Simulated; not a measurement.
# GeAg2S4Ba, PBEsol: a self-consistent calculation at fixed positions

Program: an electronic-structure code (development build), plane waves with its own PAW datasets. The cell matches entry 7209358 of the Crystallography Open Database, at 0.979 times its volume per atom.

## Input

Lengths are in Å, energies in eV and positions fractional. Keys for the starting density, mixing and convergence are left out.

```yaml
crystal:
  lattice:
    - [-3.389759, 3.389759, 3.980038]
    - [3.389759, -3.389759, 3.980038]
    - [3.389759, 3.389759, -3.980038]
  atoms:
    - { symbol: Ge, position: [0.5, 0.5, 0.0] }
    - { symbol: Ag, position: [0.75, 0.25, 0.5] }
    - { symbol: Ag, position: [0.25, 0.75, 0.5] }
    - { symbol: S, position: [0.5323, 0.5323, 0.3766] }
    - { symbol: S, position: [0.4677, 0.8443, 0.0] }
    - { symbol: S, position: [0.1557, 0.1557, 0.6234] }
    - { symbol: S, position: [0.8443, 0.4677, 0.0] }
    - { symbol: Ba, position: [0.0, 0.0, 0.0] }
kpoints:
  mp_grid: { grid: [4, 4, 4], shift: [0.5, 0.5, 0.5] }
magnetization:
  spin_polarized: false
scf:
  occupations: { method: fermi_dirac, width: 0.0124 }
  lower_state_search: "off"
hamiltonian:
  pseudopotentials: { kind: paw }
  xc: pbesol
basis:
  ecutwfc: 420
```

## Result

- Free energy: -28706.5100 eV per cell, -3588.3137 eV per atom (its zero depends on the PAW datasets)
- Energy extrapolated to zero smearing: -28706.5100 eV per cell
- Valence electrons: 86
- k-points at the start of the run: 11
- Spin: not polarised

Electrons near each atom are the smooth valence density's integral over a sphere (radii in Å: Ge 1.40, Ag 1.40, S 1.32, Ba 1.40). The spheres may overlap, only waves up to 11 Å⁻¹ are summed, and the values aren't ionic charges.

| Atom | Electrons |
|---|---|
| Ge 1 | 13.51 |
| Ag 2 | 18.02 |
| Ag 3 | 18.02 |
| S 4 | 5.40 |
| S 5 | 5.40 |
| S 6 | 5.40 |
| S 7 | 5.40 |
| Ba 8 | 7.33 |

Long-wave Fourier components of the smooth valence density, as its integral over the cell times exp(-iG·r), in electrons:

| h k l | d, Å | Re | Im |
|---|---|---|---|
| 0 1 0 | 5.161 | -9.23 | 0.00 |
| 0 1 -1 | 5.161 | -9.23 | 0.00 |
| 1 0 0 | 5.161 | -9.23 | 0.00 |
| 1 0 -1 | 5.161 | -9.23 | 0.00 |
| 0 0 1 | 4.794 | -11.6 | 0.00 |
| 1 -1 0 | 4.794 | -11.6 | 0.00 |
| 1 1 -1 | 3.980 | -19.3 | 0.00 |
| 1 -1 1 | 3.390 | 32.7 | 0.00 |
| 1 -1 -1 | 3.390 | 32.7 | 0.00 |
| 1 1 0 | 3.062 | 38.2 | -8.64 |
| 0 2 -1 | 3.062 | 38.2 | 8.64 |
| 1 1 -2 | 3.062 | 38.2 | -8.64 |
| 2 0 -1 | 3.062 | 38.2 | 8.64 |
| 1 0 1 | 2.833 | -4.78 | 5.20 |

This state isn't known to be the ground state.
